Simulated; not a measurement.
# NOBH4, PBE: a self-consistent calculation at fixed positions

Program: an electronic-structure code (development build), plane waves with its own PAW datasets. The system is an isolated atom, molecule or cluster in a periodic box.

## Input

Lengths are in Å, energies in eV and positions fractional. Keys for the starting density, mixing and convergence are left out.

```yaml
crystal:
  lattice:
    - [13.075845, 0.0, 0.0]
    - [0.0, 14.700564, 0.0]
    - [0.0, 0.0, 13.244044]
  atoms:
    - { symbol: "N", position: [0.500001307, 0.597739363, 0.548179677] }
    - { symbol: O, position: [0.569076531, 0.534196113, 0.574549267] }
    - { symbol: B, position: [0.553590081, 0.447261452, 0.509427631] }
    - { symbol: H, position: [0.430923469, 0.565624556, 0.560656718] }
    - { symbol: H, position: [0.515634857, 0.616702573, 0.463973536] }
    - { symbol: H, position: [0.555496587, 0.449796468, 0.425450733] }
    - { symbol: H, position: [0.560895736, 0.383297427, 0.553656804] }
kpoints:
  mp_grid: { grid: [1, 1, 1], shift: [0.0, 0.0, 0.0] }
magnetization:
  spin_polarized: false
scf:
  occupations: { method: methfessel_paxton, width: 0.0472 }
  lower_state_search: "off"
hamiltonian:
  pseudopotentials: { kind: paw }
  xc: pbe
basis:
  ecutwfc: 420
```

## Result

- Free energy: -1167.9326 eV per cell, -166.8475 eV per atom (its zero depends on the PAW datasets)
- Energy extrapolated to zero smearing: -1167.9326 eV per cell
- Valence electrons: 18
- k-points at the start of the run: 1
- Spin: not polarised

Electrons near each atom are the smooth valence density's integral over a sphere (radii in Å: N 1.02, O 0.95, B 1.15, H 0.66). The spheres may overlap, only waves up to 11 Å⁻¹ are summed, and the values aren't ionic charges.

| Atom | Electrons |
|---|---|
| N 1 | 5.48 |
| O 2 | 5.92 |
| B 3 | 3.46 |
| H 4 | 0.95 |
| H 5 | 0.74 |
| H 6 | 0.86 |
| H 7 | 0.87 |

Long-wave Fourier components of the smooth valence density, as its integral over the cell times exp(-iG·r), in electrons:

| h k l | d, Å | Re | Im |
|---|---|---|---|
| 0 1 0 | 14.701 | -15.8 | 3.30 |
| 0 0 1 | 13.244 | -16.4 | 4.46 |
| 1 0 0 | 13.076 | -16.6 | 3.92 |
| 0 1 1 | 9.840 | 13.0 | -6.97 |
| 0 1 -1 | 9.840 | 15.7 | 0.97 |
| 1 1 0 | 9.770 | 14.7 | -6.84 |
| 1 -1 0 | 9.770 | 14.3 | -0.44 |
| 1 0 1 | 9.305 | 14.1 | -7.58 |
| 1 0 -1 | 9.305 | 16.2 | 0.56 |
| 1 1 1 | 7.862 | -11.2 | 9.64 |
| 1 1 -1 | 7.862 | -15.7 | 2.69 |
| 1 -1 1 | 7.862 | -13.3 | 4.09 |
| 1 -1 -1 | 7.862 | -12.7 | -3.41 |
| 0 2 0 | 7.350 | 10.2 | -5.31 |

This state isn't known to be the ground state.
